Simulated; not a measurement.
# Fe2I2, PBE: a self-consistent calculation at fixed positions

Program: an electronic-structure code (development build), plane waves with its own PAW datasets. The cell is a known structure type with other elements put in, at an estimated volume. It was generated, and needn't be a real material.

## Input

Lengths are in Å, energies in eV and positions fractional. Keys for the starting density, mixing and convergence are left out.

```yaml
crystal:
  lattice:
    - [2.97390754, 5.94781509, 2.97390754]
    - [2.97390754, 0.0, 2.97390754]
    - [-2.97390754, 0.0, 2.97390754]
  atoms:
    - { symbol: Fe, position: [0.25, 0.25, 0.0], spin: 4, spin_axis: [-0.70711, 0.0, 0.70711] }
    - { symbol: Fe, position: [0.75, 0.25, 0.5], spin: -4, spin_axis: [-0.70711, 0.0, 0.70711] }
    - { symbol: I, position: [0.0, 0.0, 0.0] }
    - { symbol: I, position: [0.5, 0.0, 0.5] }
kpoints:
  mp_grid: { grid: [3, 5, 4], shift: [0.0, 0.0, 0.0] }
magnetization:
  noncollinear: true
  spin_orbit: false
scf:
  occupations: { method: fermi_dirac }
hamiltonian:
  pseudopotentials: { kind: paw }
  xc: pbe
basis:
  ecutwfc: 420
```

## Result

- Free energy: -23984.7512 eV per cell, -5996.1878 eV per atom (its zero depends on the PAW datasets)
- Energy extrapolated to zero smearing: -23984.7081 eV per cell
- Valence electrons: 66
- k-points at the start of the run: 24
- Spin: spinor wavefunctions
- Total spin moment of the cell: about (0.0, 0.0, 0.0) μB

Electrons near each atom are the smooth valence density's integral over a sphere (radii in Å: Fe 1.40, I 1.40). The spheres may overlap, only waves up to 11 Å⁻¹ are summed, and the values aren't ionic charges. The spin moments are the program's own, under a smooth weight round each atom that overlaps its neighbours', so an atom can show some of a neighbour's spin and they needn't add up to the total.

| Atom | Electrons | Spin moment (x, y, z), μB |
|---|---|---|
| Fe 1 | 15.54 | -1.67, 0.00, 1.67 |
| Fe 2 | 15.54 | 1.67, 0.00, -1.67 |
| I 3 | 15.23 | 0.00, 0.00, 0.00 |
| I 4 | 15.23 | 0.00, 0.00, 0.00 |

Long-wave Fourier components of the smooth valence density, as its integral over the cell times exp(-iG·r), in electrons:

| h k l | d, Å | Re | Im |
|---|---|---|---|
| 1 0 -1 | 3.434 | 22.4 | -24.5 |
| 2 1 0 | 3.434 | 22.4 | 24.5 |
| 0 1 0 | 3.434 | 22.4 | -24.5 |
| 1 0 1 | 3.434 | 22.4 | -24.5 |
| 2 0 0 | 2.974 | -2.81 | 0.00 |
| 1 1 1 | 2.974 | -2.82 | 0.00 |
| 1 1 -1 | 2.974 | -2.82 | 0.00 |
| 1 -1 -1 | 2.103 | 31.6 | 0.00 |
| 3 1 1 | 2.103 | 31.6 | 0.00 |
| 3 1 -1 | 2.103 | 31.6 | 0.00 |
| 1 -1 1 | 2.103 | 31.6 | 0.00 |
| 0 0 2 | 2.103 | 31.6 | 0.00 |
| 2 2 0 | 2.103 | 31.6 | 0.00 |
| 2 -1 0 | 1.793 | 11.1 | -15.1 |

This state isn't known to be the ground state.
